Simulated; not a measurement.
# Co2ScSn, a composed functional: a self-consistent calculation at fixed positions

Program: an electronic-structure code (development build), plane waves with its own PAW datasets. The cell is a known structure type with other elements put in, at an estimated volume. It was generated, and needn't be a real material.

## Input

Lengths are in Å, energies in eV and positions fractional. Keys for the starting density, mixing and convergence are left out.

```yaml
crystal:
  lattice:
    - [0.0, 3.124278, 3.124278]
    - [3.124278, 0.0, 3.124278]
    - [3.124278, 3.124278, 0.0]
  atoms:
    - { symbol: Co, position: [0.25, 0.25, 0.25], spin: 3.0 }
    - { symbol: Co, position: [0.75, 0.75, 0.75], spin: -3.0 }
    - { symbol: Sc, position: [0.5, 0.5, 0.5] }
    - { symbol: Sn, position: [0.0, 0.0, 0.0] }
kpoints:
  mp_grid: { grid: [5, 5, 5], shift: [0, 0, 0] }
magnetization:
  spin_polarized: true
scf:
  occupations: { method: gaussian, width: 0.1348 }
hamiltonian:
  pseudopotentials: { kind: paw }
  xc:
    exchange: pbe
    correlation: pbe
    exx: { coeff: 0.484, omega: 0.293 }
basis:
  ecutwfc: 420
```

## Result

- Free energy: -18417.2004 eV per cell, -4604.3001 eV per atom (its zero depends on the PAW datasets)
- Energy extrapolated to zero smearing: -18417.1929 eV per cell
- Valence electrons: 59
- k-points at the start of the run: 10
- Spin: collinear
- Total spin moment of the cell: about 0.0 μB

Electrons near each atom are the smooth valence density's integral over a sphere (radii in Å: Co 1.39, Sc 1.40, Sn 1.40). The spheres may overlap, only waves up to 11 Å⁻¹ are summed, and the values aren't ionic charges. The spin moments are the program's own, from other spheres that don't overlap.

| Atom | Electrons | Spin moment, μB |
|---|---|---|
| Co 1 | 16.69 | 1.94 |
| Co 2 | 16.69 | -1.94 |
| Sc 3 | 9.64 | 0.00 |
| Sn 4 | 12.45 | 0.00 |

Long-wave Fourier components of the smooth valence density, as its integral over the cell times exp(-iG·r), in electrons:

| h k l | d, Å | Re | Im |
|---|---|---|---|
| 0 0 1 | 3.608 | 2.18 | 0.00 |
| 0 1 0 | 3.608 | 2.18 | 0.00 |
| 1 0 0 | 3.608 | 2.18 | 0.00 |
| 1 1 1 | 3.608 | 2.18 | 0.00 |
| 0 1 1 | 3.124 | -10.8 | 0.00 |
| 1 0 1 | 3.124 | -10.8 | 0.00 |
| 1 1 0 | 3.124 | -10.8 | 0.00 |
| 0 1 -1 | 2.209 | 31.3 | 0.00 |
| 1 0 -1 | 2.209 | 31.3 | 0.00 |
| 1 1 2 | 2.209 | 31.3 | 0.00 |
| 1 2 1 | 2.209 | 31.3 | 0.00 |
| 1 -1 0 | 2.209 | 31.3 | 0.00 |
| 2 1 1 | 2.209 | 31.3 | 0.00 |
| 0 1 2 | 1.884 | 1.10 | 0.00 |

This state isn't known to be the ground state.
